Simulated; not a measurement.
# Ba2Al4S6, a composed functional: a self-consistent calculation at fixed positions

Program: an electronic-structure code (development build), plane waves with its own PAW datasets. The cell is a known structure type with other elements put in, then strained and with its atoms displaced. It was generated, and needn't be a real material.

## Input

Lengths are in Å, energies in eV and positions fractional. Keys for the starting density, mixing and convergence are left out.

```yaml
crystal:
  lattice:
    - [4.434223, 5.702808, 0.062485]
    - [4.483005, -5.741001, -0.003613]
    - [-0.03543, -0.031143, -5.289022]
  atoms:
    - { symbol: Ba, position: [0.700312, 0.307493, 0.730062] }
    - { symbol: Ba, position: [0.311102, 0.679408, 0.248626] }
    - { symbol: Al, position: [0.872347, 0.857422, 0.00058] }
    - { symbol: Al, position: [0.137528, 0.126364, 0.501612] }
    - { symbol: Al, position: [0.152739, 0.170085, 0.997272] }
    - { symbol: Al, position: [0.849886, 0.831912, 0.505039] }
    - { symbol: S, position: [0.595789, 0.825211, 0.723805] }
    - { symbol: S, position: [0.429979, 0.168578, 0.254515] }
    - { symbol: S, position: [0.809668, 0.568439, 0.23817] }
    - { symbol: S, position: [0.169326, 0.417612, 0.758224] }
    - { symbol: S, position: [0.109497, 0.879996, 0.733863] }
    - { symbol: S, position: [0.889001, 0.122357, 0.242986] }
kpoints:
  mp_grid: { grid: [3, 3, 4], shift: [0.5, 0.0, 0.5] }
magnetization:
  spin_polarized: false
scf:
  occupations: { method: methfessel_paxton, width: 0.0166 }
  lower_state_search: "off"
hamiltonian:
  pseudopotentials: { kind: paw }
  xc: { exchange: { rpbe: 0.12, rpw86: 0.88 }, correlation: lyp }
basis:
  ecutwfc: 420
```

## Result

- Free energy: -19687.1531 eV per cell, -1640.5961 eV per atom (its zero depends on the PAW datasets)
- Energy extrapolated to zero smearing: -19687.1531 eV per cell
- Valence electrons: 68
- k-points at the start of the run: 18
- Spin: not polarised

Electrons near each atom are the smooth valence density's integral over a sphere (radii in Å: Ba 1.40, Al 1.40, S 1.32). The spheres may overlap, only waves up to 11 Å⁻¹ are summed, and the values aren't ionic charges.

| Atom | Electrons |
|---|---|
| Ba 1 | 7.35 |
| Ba 2 | 7.33 |
| Al 3 | 2.58 |
| Al 4 | 2.66 |
| Al 5 | 2.61 |
| Al 6 | 2.77 |
| S 7 | 5.47 |
| S 8 | 5.36 |
| S 9 | 5.41 |
| S 10 | 5.46 |
| S 11 | 5.74 |
| S 12 | 5.63 |

Long-wave Fourier components of the smooth valence density, as its integral over the cell times exp(-iG·r), in electrons:

| h k l | d, Å | Re | Im |
|---|---|---|---|
| 0 1 0 | 7.063 | 2.07 | -0.51 |
| 1 0 0 | 7.004 | 3.57 | 1.15 |
| 1 -1 0 | 5.721 | -1.05 | 0.38 |
| 0 0 1 | 5.288 | -1.37 | -0.06 |
| 1 1 0 | 4.458 | 4.62 | -0.25 |
| 1 0 -1 | 4.257 | 2.89 | -2.07 |
| 0 1 -1 | 4.240 | -2.11 | -1.00 |
| 0 1 1 | 4.226 | 0.34 | -0.07 |
| 1 0 1 | 4.185 | -0.94 | 0.50 |
| 1 -1 -1 | 3.906 | 1.53 | 0.36 |
| 1 -1 1 | 3.861 | -0.72 | 0.82 |
| 0 2 0 | 3.531 | -6.52 | -0.31 |
| 1 -2 0 | 3.518 | 8.46 | -1.90 |
| 2 0 0 | 3.502 | -6.80 | -0.63 |

This state isn't known to be the ground state.
